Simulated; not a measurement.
# F6NbAgCs2, a composed functional: a self-consistent calculation at fixed positions

Program: an electronic-structure code (development build), plane waves with its own PAW datasets. The cell is a known structure type with other elements put in, at an estimated volume. It was generated, and needn't be a real material.

## Input

Lengths are in Å, energies in eV and positions fractional. Keys for the starting density, mixing and convergence are left out.

```yaml
crystal:
  lattice:
    - [0.0, 4.373627, 4.373627]
    - [4.373627, 0.0, 4.373627]
    - [4.373627, 4.373627, 0.0]
  atoms:
    - { symbol: F, position: [0.77, 0.23, 0.23] }
    - { symbol: F, position: [0.23, 0.77, 0.23] }
    - { symbol: F, position: [0.23, 0.77, 0.77] }
    - { symbol: F, position: [0.77, 0.23, 0.77] }
    - { symbol: F, position: [0.23, 0.23, 0.77] }
    - { symbol: F, position: [0.77, 0.77, 0.23] }
    - { symbol: Nb, position: [0.5, 0.5, 0.5] }
    - { symbol: Ag, position: [0.0, 0.0, 0.0] }
    - { symbol: Cs, position: [0.25, 0.25, 0.25] }
    - { symbol: Cs, position: [0.75, 0.75, 0.75] }
kpoints:
  mp_grid: { grid: [2, 2, 2], shift: [0, 0, 0] }
magnetization:
  spin_polarized: false
scf:
  occupations: { method: fermi_dirac, width: 0.013 }
hamiltonian:
  pseudopotentials: { kind: paw }
  xc: { preset: r2scan0, exx: 0.388 }
basis:
  ecutwfc: 500
```

## Result

The hybrid ran on the mesh above. Its free energy and density were then corrected to a 4×4×4 mesh, by adding the change that an r2SCAN run showed between the two meshes.

- Free energy: -28392.7725 eV per cell, -2839.2772 eV per atom (its zero depends on the PAW datasets)
- Valence electrons: 92
- k-points at the start of the run: 3
- Spin: not polarised

Electrons near each atom are the smooth valence density's integral over a sphere (radii in Å: F 0.96, Nb 1.40, Ag 1.40, Cs 1.40). The spheres may overlap, only waves up to 11 Å⁻¹ are summed, and the values aren't ionic charges.

| Atom | Electrons |
|---|---|
| F 1 | 6.78 |
| F 2 | 6.78 |
| F 3 | 6.78 |
| F 4 | 6.78 |
| F 5 | 6.78 |
| F 6 | 6.78 |
| Nb 7 | 10.65 |
| Ag 8 | 18.90 |
| Cs 9 | 6.70 |
| Cs 10 | 6.70 |

Long-wave Fourier components of the smooth valence density, as its integral over the cell times exp(-iG·r), in electrons:

| h k l | d, Å | Re | Im |
|---|---|---|---|
| 0 0 1 | 5.050 | 11.5 | 0.00 |
| 0 1 0 | 5.050 | 11.5 | 0.00 |
| 1 0 0 | 5.050 | 11.5 | 0.00 |
| 1 1 1 | 5.050 | 11.5 | 0.00 |
| 0 1 1 | 4.374 | 27.2 | 0.00 |
| 1 0 1 | 4.374 | 27.2 | 0.00 |
| 1 1 0 | 4.374 | 27.2 | 0.00 |
| 1 2 1 | 3.093 | 15.6 | 0.00 |
| 2 1 1 | 3.093 | 15.6 | 0.00 |
| 0 1 -1 | 3.093 | 15.6 | 0.00 |
| 1 0 -1 | 3.093 | 15.6 | 0.00 |
| 1 1 2 | 3.093 | 15.6 | 0.00 |
| 1 -1 0 | 3.093 | 15.6 | 0.00 |
| 0 1 2 | 2.637 | 4.62 | 0.00 |

This state isn't known to be the ground state.
